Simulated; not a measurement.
# F6KVCs2, PBEsol: a self-consistent calculation at fixed positions

Program: an electronic-structure code (development build), plane waves with its own PAW datasets. The cell is a known structure type with other elements put in, then strained and with its atoms displaced. It was generated, and needn't be a real material.

## Input

Lengths are in Å, energies in eV and positions fractional. Keys for the starting density, mixing and convergence are left out.

```yaml
crystal:
  lattice:
    - [0.061286, 4.522611, 4.534729]
    - [4.5469, 0.031531, 4.564483]
    - [4.53614, 4.541605, 0.042291]
  atoms:
    - { symbol: F, position: [0.772782, 0.20824, 0.224701] }
    - { symbol: F, position: [0.217129, 0.781375, 0.210955] }
    - { symbol: F, position: [0.213039, 0.78925, 0.781154] }
    - { symbol: F, position: [0.787481, 0.231711, 0.766033] }
    - { symbol: F, position: [0.197684, 0.22495, 0.790375] }
    - { symbol: F, position: [0.785589, 0.776864, 0.21381] }
    - { symbol: K, position: [0.481158, 0.508444, 0.509907] }
    - { symbol: V, position: [0.994571, 0.001699, 0.991403] }
    - { symbol: Cs, position: [0.248462, 0.245258, 0.247925] }
    - { symbol: Cs, position: [0.748161, 0.754218, 0.751714] }
kpoints:
  mp_grid: { grid: [4, 4, 4], shift: [0.0, 0.5, 0.5] }
magnetization:
  spin_polarized: false
scf:
  occupations: { method: fermi_dirac }
  lower_state_search: "off"
hamiltonian:
  pseudopotentials: { kind: paw }
  xc: pbesol
basis:
  ecutwfc: 420
```

## Result

- Free energy: -20387.0315 eV per cell, -2038.7031 eV per atom (its zero depends on the PAW datasets)
- Energy extrapolated to zero smearing: -20386.8429 eV per cell
- Valence electrons: 82
- k-points at the start of the run: 32
- Spin: not polarised

Electrons near each atom are the smooth valence density's integral over a sphere (radii in Å: F 0.96, K 1.40, V 1.40, Cs 1.40). The spheres may overlap, only waves up to 11 Å⁻¹ are summed, and the values aren't ionic charges.

| Atom | Electrons |
|---|---|
| F 1 | 6.69 |
| F 2 | 6.69 |
| F 3 | 6.71 |
| F 4 | 6.70 |
| F 5 | 6.70 |
| F 6 | 6.69 |
| K 7 | 7.90 |
| V 8 | 12.91 |
| Cs 9 | 6.69 |
| Cs 10 | 6.69 |

Long-wave Fourier components of the smooth valence density, as its integral over the cell times exp(-iG·r), in electrons:

| h k l | d, Å | Re | Im |
|---|---|---|---|
| 1 1 1 | 5.269 | 12.0 | 1.02 |
| 0 1 0 | 5.221 | 11.5 | 0.19 |
| 0 0 1 | 5.204 | 11.5 | 1.05 |
| 1 0 0 | 5.175 | 12.6 | -0.20 |
| 1 1 0 | 4.528 | 20.1 | -0.04 |
| 1 0 1 | 4.516 | 19.9 | 1.30 |
| 0 1 1 | 4.510 | 20.1 | -0.08 |
| 1 2 1 | 3.221 | 11.5 | -0.59 |
| 1 1 2 | 3.209 | 11.2 | 0.04 |
| 2 1 1 | 3.202 | 11.6 | 1.76 |
| 0 1 -1 | 3.193 | 10.8 | 0.94 |
| 1 -1 0 | 3.174 | 10.9 | 1.35 |
| 1 0 -1 | 3.170 | 11.3 | -1.45 |
| 2 2 1 | 2.746 | 3.44 | 0.12 |

This state isn't known to be the ground state.
